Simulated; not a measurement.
# YGe2Rh2, r2SCAN: a self-consistent calculation at fixed positions

Program: an electronic-structure code (development build), plane waves with its own PAW datasets. The cell matches entry 1538025 of the Crystallography Open Database, at 1.049 times its volume per atom.

## Input

Lengths are in Å, energies in eV and positions fractional. Keys for the starting density, mixing and convergence are left out.

```yaml
crystal:
  lattice:
    - [0.0, 4.168475, 0.0]
    - [4.168475, 0.0, 0.0]
    - [2.084237, 2.084237, -5.184941]
  atoms:
    - { symbol: "Y", position: [0.0, 0.0, 0.0] }
    - { symbol: Ge, position: [0.378, 0.378, 0.244] }
    - { symbol: Ge, position: [0.622, 0.622, 0.756] }
    - { symbol: Rh, position: [0.75, 0.25, 0.5] }
    - { symbol: Rh, position: [0.25, 0.75, 0.5] }
kpoints:
  mp_grid: { grid: [5, 5, 4], shift: [0.0, 0.0, 0.0] }
magnetization:
  spin_polarized: false
scf:
  occupations: { method: fermi_dirac, width: 0.0233 }
  lower_state_search: "off"
hamiltonian:
  pseudopotentials: { kind: paw }
  xc: r2scan
basis:
  ecutwfc: 500
```

## Result

- Free energy: -25300.8220 eV per cell, -5060.1644 eV per atom (its zero depends on the PAW datasets)
- Energy extrapolated to zero smearing: -25300.8193 eV per cell
- Valence electrons: 73
- k-points at the start of the run: 33
- Spin: not polarised

Electrons near each atom are the smooth valence density's integral over a sphere (radii in Å: Y 1.40, Ge 1.40, Rh 1.40). The spheres may overlap, only waves up to 11 Å⁻¹ are summed, and the values aren't ionic charges.

| Atom | Electrons |
|---|---|
| Y 1 | 8.76 |
| Ge 2 | 13.40 |
| Ge 3 | 13.40 |
| Rh 4 | 16.48 |
| Rh 5 | 16.48 |

Long-wave Fourier components of the smooth valence density, as its integral over the cell times exp(-iG·r), in electrons:

| h k l | d, Å | Re | Im |
|---|---|---|---|
| 0 0 1 | 5.185 | -19.8 | 0.00 |
| 0 1 0 | 3.868 | -9.14 | 0.00 |
| 0 1 1 | 3.868 | -9.14 | 0.00 |
| 1 0 0 | 3.868 | -9.14 | 0.00 |
| 1 0 1 | 3.868 | -9.14 | 0.00 |
| 1 1 1 | 2.948 | 3.00 | 0.00 |
| 1 -1 0 | 2.948 | 3.01 | 0.00 |
| 0 1 2 | 2.661 | 16.4 | 0.00 |
| 1 0 2 | 2.661 | 16.4 | 0.00 |
| 0 1 -1 | 2.661 | 16.4 | 0.00 |
| 1 0 -1 | 2.661 | 16.4 | 0.00 |
| 0 0 2 | 2.592 | 5.15 | 0.00 |
| 1 1 0 | 2.562 | 23.3 | 0.00 |
| 1 1 2 | 2.562 | 23.3 | 0.00 |

This state isn't known to be the ground state.
